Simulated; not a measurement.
# ZrTe, r2SCAN with spin-orbit coupling: a self-consistent calculation at fixed positions

Program: an electronic-structure code (development build), plane waves with its own PAW datasets. The cell is a known structure type with other elements put in, at an estimated volume. It was generated, and needn't be a real material.

## Input

Lengths are in Å, energies in eV and positions fractional. Keys for the starting density, mixing and convergence are left out.

```yaml
crystal:
  lattice:
    - [0.0, 3.037324, 3.037324]
    - [3.037324, 0.0, 3.037324]
    - [3.037324, 3.037324, 0.0]
  atoms:
    - { symbol: Zr, position: [0.0, 0.0, 0.0] }
    - { symbol: Te, position: [0.5, 0.5, 0.5] }
kpoints:
  mp_grid: { grid: [5, 5, 5], shift: [0.0, 0.0, 0.0] }
magnetization:
  noncollinear: true
  spin_orbit: true
scf:
  occupations: { method: fermi_dirac }
hamiltonian:
  pseudopotentials: { kind: paw_fr }
  xc: r2scan
basis:
  ecutwfc: 500
```

## Result

- Free energy: -11174.5757 eV per cell, -5587.2878 eV per atom (its zero depends on the PAW datasets)
- Energy extrapolated to zero smearing: -11174.5515 eV per cell
- Valence electrons: 28
- k-points at the start of the run: 10
- Spin: spinor wavefunctions, with every site's spin moment under 0.01 μB

Electrons near each atom are the smooth valence density's integral over a sphere (radii in Å: Zr 1.40, Te 1.40). The spheres may overlap, only waves up to 11 Å⁻¹ are summed, and the values aren't ionic charges.

| Atom | Electrons |
|---|---|
| Zr 1 | 9.87 |
| Te 2 | 14.26 |

Long-wave Fourier components of the smooth valence density, as the integral over the cell of the density times exp(-iG·r), in electrons:

| h k l | d, Å | Re | Im |
|---|---|---|---|
| 0 0 1 | 3.507 | -3.75 | 0.00 |
| 0 1 0 | 3.507 | -3.75 | 0.00 |
| 1 0 0 | 3.507 | -3.75 | 0.00 |
| 1 1 1 | 3.507 | -3.75 | 0.00 |
| 0 1 1 | 3.037 | 15.4 | 0.00 |
| 1 0 1 | 3.037 | 15.4 | 0.00 |
| 1 1 0 | 3.037 | 15.4 | 0.00 |
| 1 2 1 | 2.148 | 10.2 | 0.00 |
| 2 1 1 | 2.148 | 10.2 | 0.00 |
| 0 1 -1 | 2.148 | 10.2 | 0.00 |
| 1 0 -1 | 2.148 | 10.2 | 0.00 |
| 1 1 2 | 2.148 | 10.2 | 0.00 |
| 1 -1 0 | 2.148 | 10.2 | 0.00 |
| 1 1 -1 | 1.832 | -2.59 | 0.00 |

This state isn't known to be the ground state.
